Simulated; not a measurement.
# O4K2Ni2, r2SCAN: a self-consistent calculation at fixed positions

Program: an electronic-structure code (development build), plane waves with its own PAW datasets. The cell is disordered. It was generated, and needn't be a real material.

## Input

Lengths are in Å, energies in eV and positions fractional. Keys for the starting density, mixing and convergence are left out.

```yaml
crystal:
  lattice:
    - [5.29124, -0.676326, 0.323663]
    - [-0.349574, 3.778875, 1.182777]
    - [0.719455, -2.942002, 4.931977]
  atoms:
    - { symbol: O, position: [0.936209, 0.225861, 0.799624] }
    - { symbol: O, position: [0.253472, 0.327573, 0.685641] }
    - { symbol: K, position: [0.657738, 0.706164, 0.948883] }
    - { symbol: K, position: [0.893128, 0.460347, 0.351707] }
    - { symbol: Ni, position: [0.181761, 0.966056, 0.000426] }
    - { symbol: Ni, position: [0.518667, 0.994308, 0.602259] }
    - { symbol: O, position: [0.168557, 0.69769, 0.659646] }
    - { symbol: O, position: [0.381679, 0.324559, 0.228447] }
kpoints:
  mp_grid: { grid: [4, 5, 3], shift: [0.5, 0.5, 0.0] }
magnetization:
  spin_polarized: false
scf:
  occupations: { method: cold, width: 0.0161 }
  lower_state_search: "off"
hamiltonian:
  pseudopotentials: { kind: paw }
  xc: r2scan
basis:
  ecutwfc: 500
```

## Result

- Free energy: -17037.4027 eV per cell, -2129.6753 eV per atom (its zero depends on the PAW datasets)
- Energy extrapolated to zero smearing: -17037.4029 eV per cell
- Valence electrons: 78
- k-points at the start of the run: 30
- Spin: not polarised

Electrons near each atom are the smooth valence density's integral over a sphere (radii in Å: O 0.95, K 1.40, Ni 1.38). The spheres may overlap, only waves up to 11 Å⁻¹ are summed, and the values aren't ionic charges.

| Atom | Electrons |
|---|---|
| O 1 | 5.46 |
| O 2 | 5.44 |
| K 3 | 8.01 |
| K 4 | 7.93 |
| Ni 5 | 17.43 |
| Ni 6 | 17.38 |
| O 7 | 5.52 |
| O 8 | 5.47 |

Long-wave Fourier components of the smooth valence density, as its integral over the cell times exp(-iG·r), in electrons:

| h k l | d, Å | Re | Im |
|---|---|---|---|
| 0 0 1 | 5.501 | 3.26 | 15.5 |
| 1 0 0 | 5.138 | -4.26 | -14.2 |
| 1 0 1 | 4.205 | 15.1 | -11.9 |
| 0 1 0 | 3.820 | 16.5 | -1.09 |
| 0 1 -1 | 3.491 | 9.03 | -6.42 |
| 1 0 -1 | 3.424 | 8.65 | -4.27 |
| 1 -1 1 | 3.309 | 12.5 | -20.2 |
| 1 -1 0 | 3.294 | -7.94 | -8.35 |
| 1 1 0 | 2.879 | -11.2 | -11.3 |
| 0 1 1 | 2.874 | 2.61 | 16.1 |
| 0 0 2 | 2.750 | 7.27 | -10.6 |
| 1 0 2 | 2.660 | -13.0 | 11.7 |
| 1 1 -1 | 2.595 | 16.6 | -10.5 |
| 2 0 0 | 2.569 | 0.66 | -8.26 |

This state isn't known to be the ground state.
